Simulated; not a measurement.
# AuTmSn, LDA: a self-consistent calculation at fixed positions

Program: an electronic-structure code (development build), plane waves with its own PAW datasets. The cell matches entry 1510303 of the Crystallography Open Database, at 0.997 times its volume per atom.

## Input

Lengths are in Å, energies in eV and positions fractional. Keys for the starting density, mixing and convergence are left out.

```yaml
crystal:
  lattice:
    - [0.0, 3.292485, 3.292485]
    - [3.292485, 0.0, 3.292485]
    - [3.292485, 3.292485, 0.0]
  atoms:
    - { symbol: Au, position: [0.25, 0.25, 0.25] }
    - { symbol: Tm, position: [0.5, 0.5, 0.5] }
    - { symbol: Sn, position: [0.0, 0.0, 0.0] }
kpoints:
  mp_grid: { grid: [5, 5, 5], shift: [0.0, 0.0, 0.0] }
magnetization:
  spin_polarized: false
scf:
  occupations: { method: fermi_dirac }
  lower_state_search: "off"
hamiltonian:
  pseudopotentials: { kind: paw }
  xc: lda
basis:
  ecutwfc: 420
```

## Result

- Free energy: -31429.0405 eV per cell, -10476.3468 eV per atom (its zero depends on the PAW datasets)
- Energy extrapolated to zero smearing: -31428.8309 eV per cell
- Valence electrons: 56
- k-points at the start of the run: 10
- Spin: not polarised

Electrons near each atom are the smooth valence density's integral over a sphere (radii in Å: Au 1.40, Tm 1.40, Sn 1.40). The spheres may overlap, only waves up to 11 Å⁻¹ are summed, and the values aren't ionic charges.

| Atom | Electrons |
|---|---|
| Au 1 | 18.02 |
| Tm 2 | 21.00 |
| Sn 3 | 12.32 |

Long-wave Fourier components of the smooth valence density, as its integral over the cell times exp(-iG·r), in electrons:

| h k l | d, Å | Re | Im |
|---|---|---|---|
| 0 0 1 | 3.802 | -7.99 | -13.9 |
| 0 1 0 | 3.802 | -7.99 | -13.9 |
| 1 0 0 | 3.802 | -7.99 | -13.9 |
| 1 1 1 | 3.802 | -7.99 | 13.9 |
| 0 1 1 | 3.292 | 12.8 | 0.00 |
| 1 0 1 | 3.292 | 12.8 | 0.00 |
| 1 1 0 | 3.292 | 12.8 | 0.00 |
| 0 1 -1 | 2.328 | 28.4 | 0.00 |
| 1 0 -1 | 2.328 | 28.4 | 0.00 |
| 1 1 2 | 2.328 | 28.4 | 0.00 |
| 1 2 1 | 2.328 | 28.4 | 0.00 |
| 1 -1 0 | 2.328 | 28.4 | 0.00 |
| 2 1 1 | 2.328 | 28.4 | 0.00 |
| 0 1 2 | 1.985 | -6.42 | 6.83 |

This state isn't known to be the ground state.
